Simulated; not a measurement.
# ErH2, PBE: a self-consistent calculation at fixed positions

Program: an electronic-structure code (development build), plane waves with its own PAW datasets. The cell is strained, with displaced atoms. It was generated, and needn't be a real material.

## Input

Lengths are in Å, energies in eV and positions fractional. Keys for the starting density, mixing and convergence are left out.

```yaml
crystal:
  lattice:
    - [-0.000608, 2.624276, 2.635662]
    - [2.671368, -0.017912, 2.652967]
    - [2.638247, 2.60846, 0.015209]
  atoms:
    - { symbol: Er, position: [0.026694, 0.007753, 0.992882] }
    - { symbol: H, position: [0.233978, 0.172962, 0.327202] }
    - { symbol: H, position: [0.759681, 0.780598, 0.842227] }
kpoints:
  mp_grid: { grid: [6, 6, 6], shift: [0.5, 0.0, 0.5] }
magnetization:
  spin_polarized: false
scf:
  occupations: { method: fermi_dirac }
  lower_state_search: "off"
hamiltonian:
  pseudopotentials: { kind: paw }
  xc: pbe
basis:
  ecutwfc: 420
```

## Result

- Free energy: -12119.2179 eV per cell, -4039.7393 eV per atom (its zero depends on the PAW datasets)
- Energy extrapolated to zero smearing: -12118.9443 eV per cell
- Valence electrons: 24
- k-points at the start of the run: 108
- Spin: not polarised

Electrons near each atom are the smooth valence density's integral over a sphere (radii in Å: Er 1.40, H 0.66). The spheres may overlap, only waves up to 11 Å⁻¹ are summed, and the values aren't ionic charges.

| Atom | Electrons |
|---|---|
| Er 1 | 20.06 |
| H 2 | 0.69 |
| H 3 | 0.69 |

Long-wave Fourier components of the smooth valence density, as its integral over the cell times exp(-iG·r), in electrons:

| h k l | d, Å | Re | Im |
|---|---|---|---|
| 0 1 0 | 3.073 | 15.3 | -0.64 |
| 1 0 0 | 3.047 | 14.6 | -2.45 |
| 1 1 1 | 3.046 | 13.8 | -2.27 |
| 0 0 1 | 3.023 | 14.7 | 0.59 |
| 0 1 1 | 2.655 | 12.2 | 0.46 |
| 1 1 0 | 2.637 | 11.7 | -3.09 |
| 1 0 1 | 2.625 | 12.0 | -0.93 |
| 1 2 1 | 1.882 | 9.96 | -2.24 |
| 1 -1 0 | 1.879 | 10.3 | -1.24 |
| 0 1 -1 | 1.861 | 10.1 | -0.36 |
| 2 1 1 | 1.860 | 9.59 | -3.40 |
| 1 0 -1 | 1.859 | 9.96 | -1.53 |
| 1 1 2 | 1.855 | 9.78 | -1.79 |
| 0 2 1 | 1.609 | 7.18 | -0.30 |

This state isn't known to be the ground state.
